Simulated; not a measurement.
# Si2Ni6, r2SCAN: a self-consistent calculation at fixed positions

Program: an electronic-structure code (development build), plane waves with its own PAW datasets. The cell is a known structure type with other elements put in, at an estimated volume. It was generated, and needn't be a real material.

## Input

Lengths are in Å, energies in eV and positions fractional. Keys for the starting density, mixing and convergence are left out.

```yaml
crystal:
  lattice:
    - [4.46691472, 0.0, 0.0]
    - [0.0, 4.46691472, 0.0]
    - [0.0, 0.0, 4.46691472]
  atoms:
    - { symbol: Si, position: [0.0, 0.0, 0.0] }
    - { symbol: Si, position: [0.5, 0.5, 0.5] }
    - { symbol: Ni, position: [0.0, 0.5, 0.25] }
    - { symbol: Ni, position: [0.0, 0.5, 0.75] }
    - { symbol: Ni, position: [0.25, 0.0, 0.5] }
    - { symbol: Ni, position: [0.75, 0.0, 0.5] }
    - { symbol: Ni, position: [0.5, 0.75, 0.0] }
    - { symbol: Ni, position: [0.5, 0.25, 0.0] }
kpoints:
  mp_grid: { grid: [4, 4, 4], shift: [0.0, 0.0, 0.0] }
magnetization:
  spin_polarized: false
scf:
  occupations: { method: gaussian, width: 0.0156 }
  lower_state_search: "off"
hamiltonian:
  pseudopotentials: { kind: paw }
  xc: r2scan
basis:
  ecutwfc: 500
```

## Result

- Free energy: -36351.8246 eV per cell, -4543.9781 eV per atom (its zero depends on the PAW datasets)
- Energy extrapolated to zero smearing: -36351.8232 eV per cell
- Valence electrons: 116
- k-points at the start of the run: 10
- Spin: not polarised

Electrons near each atom are the smooth valence density's integral over a sphere (radii in Å: Si 1.40, Ni 1.38). The spheres may overlap, only waves up to 11 Å⁻¹ are summed, and the values aren't ionic charges.

| Atom | Electrons |
|---|---|
| Si 1 | 3.64 |
| Si 2 | 3.64 |
| Ni 3 | 18.09 |
| Ni 4 | 18.09 |
| Ni 5 | 18.09 |
| Ni 6 | 18.09 |
| Ni 7 | 18.09 |
| Ni 8 | 18.09 |

Long-wave Fourier components of the smooth valence density, as its integral over the cell times exp(-iG·r), in electrons:

| h k l | d, Å | Re | Im |
|---|---|---|---|
| 0 1 1 | 3.159 | -25.6 | 0.00 |
| 0 1 -1 | 3.159 | -25.6 | 0.00 |
| 1 0 1 | 3.159 | -25.6 | 0.00 |
| 1 0 -1 | 3.159 | -25.6 | 0.00 |
| 1 1 0 | 3.159 | -25.6 | 0.00 |
| 1 -1 0 | 3.159 | -25.6 | 0.00 |
| 0 0 2 | 2.233 | 23.3 | 0.00 |
| 0 2 0 | 2.233 | 23.3 | 0.00 |
| 2 0 0 | 2.233 | 23.3 | 0.00 |
| 0 1 2 | 1.998 | 41.9 | 0.00 |
| 0 1 -2 | 1.998 | 41.9 | 0.00 |
| 0 2 1 | 1.998 | -41.9 | 0.00 |
| 0 2 -1 | 1.998 | -41.9 | 0.00 |
| 1 0 2 | 1.998 | -41.9 | 0.00 |

This state isn't known to be the ground state.
